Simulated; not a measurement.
# SrHfF3, a composed functional: a self-consistent calculation at fixed positions

Program: an electronic-structure code (development build), plane waves with its own PAW datasets. The cell is a known structure type with other elements put in, at an estimated volume. It was generated, and needn't be a real material.

## Input

Lengths are in Å, energies in eV and positions fractional. Keys for the starting density, mixing and convergence are left out.

```yaml
crystal:
  lattice:
    - [4.28097, 0.0, 0.0]
    - [0.0, 4.28097, 0.0]
    - [0.0, 0.0, 4.28097]
  atoms:
    - { symbol: Sr, position: [0.0, 0.0, 0.0] }
    - { symbol: Hf, position: [0.5, 0.5, 0.5] }
    - { symbol: F, position: [0.5, 0.5, 0.0] }
    - { symbol: F, position: [0.0, 0.5, 0.5] }
    - { symbol: F, position: [0.5, 0.0, 0.5] }
kpoints:
  mp_grid: { grid: [3, 3, 3], shift: [0, 0, 0] }
magnetization:
  spin_polarized: false
scf:
  occupations: { method: fermi_dirac, width: 0.0252 }
hamiltonian:
  pseudopotentials: { kind: paw }
  xc:
    exchange: pbe
    correlation: pbe
    exx: [{ coeff: 0.398, omega: 0.594 }, { coeff: 0.055 }]
basis:
  ecutwfc: 420
```

## Result

The hybrid ran on the mesh above. Its free energy and density were then corrected to a 4×4×4 mesh, by adding the change that a PBE run showed between the two meshes.

- Free energy: -21694.4356 eV per cell, -4338.8871 eV per atom (its zero depends on the PAW datasets)
- Valence electrons: 57
- k-points at the start of the run: 4
- Spin: not polarised

Electrons near each atom are the smooth valence density's integral over a sphere (radii in Å: Sr 1.40, Hf 1.40, F 0.96). The spheres may overlap, only waves up to 11 Å⁻¹ are summed, and the values aren't ionic charges.

| Atom | Electrons |
|---|---|
| Sr 1 | 8.03 |
| Hf 2 | 24.27 |
| F 3 | 6.80 |
| F 4 | 6.80 |
| F 5 | 6.80 |

Long-wave Fourier components of the smooth valence density, as its integral over the cell times exp(-iG·r), in electrons:

| h k l | d, Å | Re | Im |
|---|---|---|---|
| 0 0 1 | 4.281 | -20.6 | 0.00 |
| 0 1 0 | 4.281 | -20.6 | 0.00 |
| 1 0 0 | 4.281 | -20.6 | 0.00 |
| 0 1 1 | 3.027 | 16.7 | 0.00 |
| 0 1 -1 | 3.027 | 16.7 | 0.00 |
| 1 0 1 | 3.027 | 16.7 | 0.00 |
| 1 0 -1 | 3.027 | 16.7 | 0.00 |
| 1 1 0 | 3.027 | 16.7 | 0.00 |
| 1 -1 0 | 3.027 | 16.7 | 0.00 |
| 1 1 1 | 2.472 | 3.01 | 0.00 |
| 1 1 -1 | 2.472 | 3.01 | 0.00 |
| 1 -1 1 | 2.472 | 3.01 | 0.00 |
| 1 -1 -1 | 2.472 | 3.01 | 0.00 |
| 0 0 2 | 2.140 | 28.6 | 0.00 |

This state isn't known to be the ground state.
